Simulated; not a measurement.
# K2SeCl6, r2SCAN: a self-consistent calculation at fixed positions

Program: an electronic-structure code (development build), plane waves with its own PAW datasets. The cell is a known structure type with other elements put in, then strained and with its atoms displaced. It was generated, and needn't be a real material.

## Input

Lengths are in Å, energies in eV and positions fractional. Keys for the starting density, mixing and convergence are left out.

```yaml
crystal:
  lattice:
    - [0.022816, 4.839211, 4.865945]
    - [4.846165, -0.004547, 4.893309]
    - [4.827031, 4.847441, 0.014587]
  atoms:
    - { symbol: K, position: [0.239067, 0.252367, 0.304149] }
    - { symbol: K, position: [0.753795, 0.744082, 0.733467] }
    - { symbol: Se, position: [0.029383, 0.993187, 0.971468] }
    - { symbol: Cl, position: [0.727509, 0.282432, 0.262729] }
    - { symbol: Cl, position: [0.308949, 0.742817, 0.232339] }
    - { symbol: Cl, position: [0.218425, 0.792813, 0.729223] }
    - { symbol: Cl, position: [0.75335, 0.241799, 0.738175] }
    - { symbol: Cl, position: [0.28387, 0.177468, 0.75132] }
    - { symbol: Cl, position: [0.699475, 0.80562, 0.275068] }
kpoints:
  mp_grid: { grid: [3, 3, 3], shift: [0.0, 0.0, 0.5] }
magnetization:
  spin_polarized: false
scf:
  occupations: { method: methfessel_paxton, width: 0.0102 }
  lower_state_search: "off"
hamiltonian:
  pseudopotentials: { kind: paw }
  xc: r2scan
basis:
  ecutwfc: 500
```

## Result

- Free energy: -15074.2159 eV per cell, -1674.9129 eV per atom (its zero depends on the PAW datasets)
- Energy extrapolated to zero smearing: -15074.2159 eV per cell
- Valence electrons: 76
- k-points at the start of the run: 14
- Spin: not polarised

Electrons near each atom are the smooth valence density's integral over a sphere (radii in Å: K 1.40, Se 1.40, Cl 1.28). The spheres may overlap, only waves up to 11 Å⁻¹ are summed, and the values aren't ionic charges.

| Atom | Electrons |
|---|---|
| K 1 | 7.82 |
| K 2 | 7.81 |
| Se 3 | 14.99 |
| Cl 4 | 6.16 |
| Cl 5 | 6.15 |
| Cl 6 | 6.29 |
| Cl 7 | 6.17 |
| Cl 8 | 6.31 |
| Cl 9 | 6.20 |

Long-wave Fourier components of the smooth valence density, as its integral over the cell times exp(-iG·r), in electrons:

| h k l | d, Å | Re | Im |
|---|---|---|---|
| 0 1 0 | 5.617 | 18.4 | 0.70 |
| 1 1 1 | 5.610 | 16.2 | 0.40 |
| 0 0 1 | 5.588 | 8.53 | 2.48 |
| 1 0 0 | 5.575 | 9.51 | -1.88 |
| 1 1 0 | 4.872 | 10.1 | -5.78 |
| 1 0 1 | 4.846 | 10.2 | 4.08 |
| 0 1 1 | 4.825 | 9.41 | 7.78 |
| 1 2 1 | 3.443 | 15.8 | 1.86 |
| 0 1 -1 | 3.440 | 14.1 | -2.89 |
| 2 1 1 | 3.431 | 14.5 | -0.04 |
| 1 1 2 | 3.420 | 12.7 | -0.29 |
| 1 -1 0 | 3.418 | 13.3 | -3.70 |
| 1 0 -1 | 3.414 | 13.1 | -7.11 |
| 1 2 0 | 2.943 | 8.42 | -1.87 |

This state isn't known to be the ground state.
